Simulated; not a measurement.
# Ge4F8, BLYP: a self-consistent calculation at fixed positions

Program: an electronic-structure code (development build), plane waves with its own PAW datasets. The cell is a known structure type with other elements put in, at an estimated volume. It was generated, and needn't be a real material.

## Input

Lengths are in Å, energies in eV and positions fractional. Keys for the starting density, mixing and convergence are left out.

```yaml
crystal:
  lattice:
    - [4.285949, 0.0, 0.0]
    - [0.0, 5.317268, 0.0]
    - [0.0, 0.0, 4.783521]
  atoms:
    - { symbol: Ge, position: [0.0, 0.169, 0.25] }
    - { symbol: Ge, position: [0.5, 0.331, 0.75] }
    - { symbol: Ge, position: [0.0, 0.831, 0.75] }
    - { symbol: Ge, position: [0.5, 0.669, 0.25] }
    - { symbol: F, position: [0.211, 0.895, 0.4] }
    - { symbol: F, position: [0.289, 0.605, 0.9] }
    - { symbol: F, position: [0.711, 0.605, 0.6] }
    - { symbol: F, position: [0.789, 0.895, 0.1] }
    - { symbol: F, position: [0.789, 0.105, 0.6] }
    - { symbol: F, position: [0.711, 0.395, 0.1] }
    - { symbol: F, position: [0.289, 0.395, 0.4] }
    - { symbol: F, position: [0.211, 0.105, 0.9] }
kpoints:
  mp_grid: { grid: [4, 4, 4], shift: [0.5, 0.0, 0.5] }
magnetization:
  spin_polarized: false
scf:
  occupations: { method: fermi_dirac, width: 0.1497 }
  lower_state_search: "off"
hamiltonian:
  pseudopotentials: { kind: paw }
  xc: blyp
basis:
  ecutwfc: 420
```

## Result

- Free energy: -23685.9025 eV per cell, -1973.8252 eV per atom (its zero depends on the PAW datasets)
- Energy extrapolated to zero smearing: -23685.9009 eV per cell
- Valence electrons: 112
- k-points at the start of the run: 12
- Spin: not polarised

Electrons near each atom are the smooth valence density's integral over a sphere (radii in Å: Ge 1.40, F 0.96). The spheres may overlap, only waves up to 11 Å⁻¹ are summed, and the values aren't ionic charges.

| Atom | Electrons |
|---|---|
| Ge 1 | 14.57 |
| Ge 2 | 14.57 |
| Ge 3 | 14.57 |
| Ge 4 | 14.57 |
| F 5 | 6.95 |
| F 6 | 6.95 |
| F 7 | 6.95 |
| F 8 | 6.95 |
| F 9 | 6.95 |
| F 10 | 6.95 |
| F 11 | 6.95 |
| F 12 | 6.95 |

Long-wave Fourier components of the smooth valence density, as its integral over the cell times exp(-iG·r), in electrons:

| h k l | d, Å | Re | Im |
|---|---|---|---|
| 1 1 0 | 3.337 | 28.5 | 0.00 |
| 1 -1 0 | 3.337 | 28.5 | 0.00 |
| 1 1 1 | 2.737 | -28.6 | 0.00 |
| 1 1 -1 | 2.737 | 28.6 | 0.00 |
| 1 -1 1 | 2.737 | 28.6 | 0.00 |
| 1 -1 -1 | 2.737 | -28.6 | 0.00 |
| 0 2 0 | 2.659 | -9.10 | 0.00 |
| 0 0 2 | 2.392 | -22.0 | 0.00 |
| 0 2 1 | 2.324 | -6.88 | 0.00 |
| 0 2 -1 | 2.324 | 6.88 | 0.00 |
| 2 0 0 | 2.143 | 0.80 | 0.00 |
| 1 0 2 | 2.089 | 31.2 | 0.00 |
| 1 0 -2 | 2.089 | -31.2 | 0.00 |
| 1 2 1 | 2.043 | -25.1 | 0.00 |

This state isn't known to be the ground state.
